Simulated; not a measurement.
# Cu4Tm2, PBE +U: a self-consistent calculation at fixed positions

Program: an electronic-structure code (development build), plane waves with its own PAW datasets. The cell is a known structure type with other elements put in, at an estimated volume. It was generated, and needn't be a real material.

## Input

Lengths are in Å, energies in eV and positions fractional. Keys for the starting density, mixing and convergence are left out.

```yaml
crystal:
  lattice:
    - [0.0, 3.61765755, 3.61765755]
    - [3.61765755, 0.0, 3.61765755]
    - [3.61765755, 3.61765755, 0.0]
  atoms:
    - { symbol: Cu, position: [0.625, 0.625, 0.625], spin: 1.0 }
    - { symbol: Cu, position: [0.125, 0.625, 0.625], spin: 1.0 }
    - { symbol: Cu, position: [0.625, 0.625, 0.125], spin: 1.0 }
    - { symbol: Cu, position: [0.625, 0.125, 0.625], spin: 1.0 }
    - { symbol: Tm, position: [0.0, 0.0, 0.0], spin: 2.0 }
    - { symbol: Tm, position: [0.25, 0.25, 0.25], spin: 2.0 }
kpoints:
  mp_grid: { grid: [4, 4, 4], shift: [0.0, 0.0, 0.0] }
magnetization:
  spin_polarized: true
scf:
  occupations: { method: cold, width: 0.0271 }
hamiltonian:
  pseudopotentials: { kind: paw }
  xc: pbe
  hubbard:
    projectors: all-electron-ortho-atomic
    sites:
      - { species: Cu, l: d, u_eff: 2.03 }
      - { species: Tm, l: f, u_eff: 3.93 }
basis:
  ecutwfc: 420
```

## Result

- Free energy: -52322.2550 eV per cell, -8720.3758 eV per atom (its zero depends on the PAW datasets)
- Energy extrapolated to zero smearing: -52322.2553 eV per cell
- Valence electrons: 122
- k-points at the start of the run: 36 (the crystal's symmetry wasn't imposed)
- Spin: collinear
- Total spin moment of the cell: about 2.9 μB

Electrons near each atom are the smooth valence density's integral over a sphere (radii in Å: Cu 1.40, Tm 1.40). The spheres may overlap, only waves up to 11 Å⁻¹ are summed, and the values aren't ionic charges. The spin moments are the program's own, from other spheres that don't overlap.

| Atom | Electrons | Spin moment, μB |
|---|---|---|
| Cu 1 | 18.80 | 0.07 |
| Cu 2 | 18.80 | 0.07 |
| Cu 3 | 18.80 | 0.07 |
| Cu 4 | 18.80 | 0.07 |
| Tm 5 | 21.18 | 1.16 |
| Tm 6 | 21.18 | 1.16 |

Long-wave Fourier components of the smooth valence density, as the integral over the cell of the density times exp(-iG·r), in electrons:

| h k l | d, Å | Re | Im |
|---|---|---|---|
| 0 0 1 | 4.177 | -4.76 | 4.76 |
| 0 1 0 | 4.177 | -4.76 | 4.76 |
| 1 0 0 | 4.177 | -4.76 | 4.76 |
| 1 1 1 | 4.177 | -4.76 | -4.76 |
| 0 1 -1 | 2.558 | 28.6 | 0.00 |
| 1 0 -1 | 2.558 | 28.6 | 0.00 |
| 1 1 2 | 2.558 | 28.6 | 0.00 |
| 1 2 1 | 2.558 | 28.6 | 0.00 |
| 1 -1 0 | 2.558 | 28.6 | 0.00 |
| 2 1 1 | 2.558 | 28.6 | 0.00 |
| 0 1 2 | 2.182 | 29.8 | 29.8 |
| 0 2 1 | 2.182 | 29.8 | 29.8 |
| 1 0 2 | 2.182 | 29.8 | 29.8 |
| 1 1 -1 | 2.182 | 29.8 | -29.8 |

This state isn't known to be the ground state. An open f shell has many self-consistent states, and a run often ends in a higher one.
